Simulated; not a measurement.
# Pr2Zn2, PBE: a self-consistent calculation at fixed positions

Program: an electronic-structure code (development build), plane waves with its own PAW datasets. The cell matches entry 1537619 of the Crystallography Open Database, at 0.979 times its volume per atom.

## Input

Lengths are in Å, energies in eV and positions fractional. Keys for the starting density, mixing and convergence are left out.

```yaml
crystal:
  lattice:
    - [3.66562792, 0.0, 0.0]
    - [0.0, 3.66562792, 0.0]
    - [0.0, 0.0, 7.33125583]
  atoms:
    - { symbol: Pr, position: [0.0, 0.0, 0.0] }
    - { symbol: Pr, position: [0.0, 0.0, 0.5] }
    - { symbol: Zn, position: [0.5, 0.5, 0.25] }
    - { symbol: Zn, position: [0.5, 0.5, 0.75] }
kpoints:
  mp_grid: { grid: [5, 5, 3], shift: [0.0, 0.0, 0.0] }
magnetization:
  spin_polarized: true
scf:
  occupations: { method: fermi_dirac }
hamiltonian:
  pseudopotentials: { kind: paw }
  xc: pbe
basis:
  ecutwfc: 420
```

## Result

- Free energy: -20508.3829 eV per cell, -5127.0957 eV per atom (its zero depends on the PAW datasets)
- Energy extrapolated to zero smearing: -20508.1558 eV per cell
- Valence electrons: 50
- k-points at the start of the run: 38 (the crystal's symmetry wasn't imposed)
- Spin: collinear
- Total spin moment of the cell: about 5.2 μB

Electrons near each atom are the smooth valence density's integral over a sphere (radii in Å: Pr 1.40, Zn 1.40). The spheres may overlap, only waves up to 11 Å⁻¹ are summed, and the values aren't ionic charges. The spin moments are the program's own, from other spheres that don't overlap.

| Atom | Electrons | Spin moment, μB |
|---|---|---|
| Pr 1 | 10.44 | 2.29 |
| Pr 2 | 10.44 | 2.29 |
| Zn 3 | 11.26 | 0.05 |
| Zn 4 | 11.26 | 0.05 |

Long-wave Fourier components of the smooth valence density, as its integral over the cell times exp(-iG·r), in electrons:

| h k l | d, Å | Re | Im |
|---|---|---|---|
| 0 1 0 | 3.666 | -4.39 | 0.00 |
| 1 0 0 | 3.666 | -4.39 | 0.00 |
| 0 0 2 | 3.666 | -4.38 | 0.00 |
| 1 1 0 | 2.592 | 24.3 | 0.00 |
| 1 -1 0 | 2.592 | 24.3 | 0.00 |
| 0 1 2 | 2.592 | 24.3 | 0.00 |
| 0 1 -2 | 2.592 | 24.3 | 0.00 |
| 1 0 2 | 2.592 | 24.3 | 0.00 |
| 1 0 -2 | 2.592 | 24.3 | 0.00 |
| 1 1 2 | 2.116 | -7.28 | 0.00 |
| 1 1 -2 | 2.116 | -7.28 | 0.00 |
| 1 -1 2 | 2.116 | -7.28 | 0.00 |
| 1 -1 -2 | 2.116 | -7.26 | 0.00 |
| 0 2 0 | 1.833 | 15.5 | 0.00 |

This state isn't known to be the ground state. An open f shell has many self-consistent states, and a run often ends in a higher one.
